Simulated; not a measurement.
# Be2Au4S4, r2SCANh: a self-consistent calculation at fixed positions

Program: an electronic-structure code (development build), plane waves with its own PAW datasets. The cell is a known structure type with other elements put in, then strained and with its atoms displaced. It was generated, and needn't be a real material.

## Input

Lengths are in Å, energies in eV and positions fractional. Keys for the starting density, mixing and convergence are left out.

```yaml
crystal:
  lattice:
    - [0.207522, 5.552921, 0.046759]
    - [5.960841, 0.207522, -0.040837]
    - [3.125044, 2.833434, -6.03335]
  atoms:
    - { symbol: Be, position: [0.375809, 0.640927, 0.742364] }
    - { symbol: Be, position: [0.682332, 0.379371, 0.233291] }
    - { symbol: Au, position: [0.005032, 0.508936, 0.494358] }
    - { symbol: Au, position: [0.466537, 0.022204, 0.012578] }
    - { symbol: Au, position: [0.98101, 0.989573, 0.494479] }
    - { symbol: Au, position: [0.996636, 0.000489, 0.005029] }
    - { symbol: S, position: [0.118478, 0.386527, 0.249055] }
    - { symbol: S, position: [0.352098, 0.143686, 0.730956] }
    - { symbol: S, position: [0.848929, 0.613544, 0.78023] }
    - { symbol: S, position: [0.60158, 0.887743, 0.255674] }
kpoints:
  mp_grid: { grid: [3, 2, 2], shift: [0, 0, 0] }
magnetization:
  spin_polarized: false
scf:
  occupations: { method: gaussian, width: 0.1875 }
hamiltonian:
  pseudopotentials: { kind: paw }
  xc: r2scanh
basis:
  ecutwfc: 500
```

## Result

The hybrid ran on the mesh above. Its free energy and density were then corrected to a 4×4×3 mesh, by adding the change that an r2SCAN run showed between the two meshes.

- Free energy: -56453.1419 eV per cell, -5645.3142 eV per atom (its zero depends on the PAW datasets)
- Valence electrons: 104
- k-points at the start of the run: 8
- Spin: not polarised

Electrons near each atom are the smooth valence density's integral over a sphere (radii in Å: Be 1.31, Au 1.40, S 1.32). The spheres may overlap, only waves up to 11 Å⁻¹ are summed, and the values aren't ionic charges.

| Atom | Electrons |
|---|---|
| Be 1 | 0.87 |
| Be 2 | 0.93 |
| Au 3 | 18.22 |
| Au 4 | 18.42 |
| Au 5 | 18.19 |
| Au 6 | 18.43 |
| S 7 | 5.81 |
| S 8 | 5.84 |
| S 9 | 5.58 |
| S 10 | 6.01 |

Long-wave Fourier components of the smooth valence density, as its integral over the cell times exp(-iG·r), in electrons:

| h k l | d, Å | Re | Im |
|---|---|---|---|
| 0 0 1 | 6.035 | 0.17 | -3.12 |
| 0 1 1 | 5.367 | 29.8 | -5.75 |
| 0 1 0 | 5.305 | 30.0 | -0.87 |
| 1 0 0 | 5.069 | 30.4 | -1.66 |
| 1 0 1 | 5.004 | -29.1 | -3.74 |
| 1 1 1 | 4.209 | 0.87 | -3.93 |
| 1 -1 0 | 3.916 | 0.53 | -4.00 |
| 1 1 0 | 3.457 | -12.0 | 1.62 |
| 1 1 2 | 3.448 | 11.3 | 4.47 |
| 0 1 2 | 3.355 | 24.1 | -3.64 |
| 1 -1 -1 | 3.318 | -9.90 | -7.61 |
| 0 1 -1 | 3.311 | 24.6 | -1.06 |
| 1 0 -1 | 3.282 | -24.3 | -2.35 |
| 1 -1 1 | 3.253 | 11.2 | -1.96 |

This state isn't known to be the ground state.
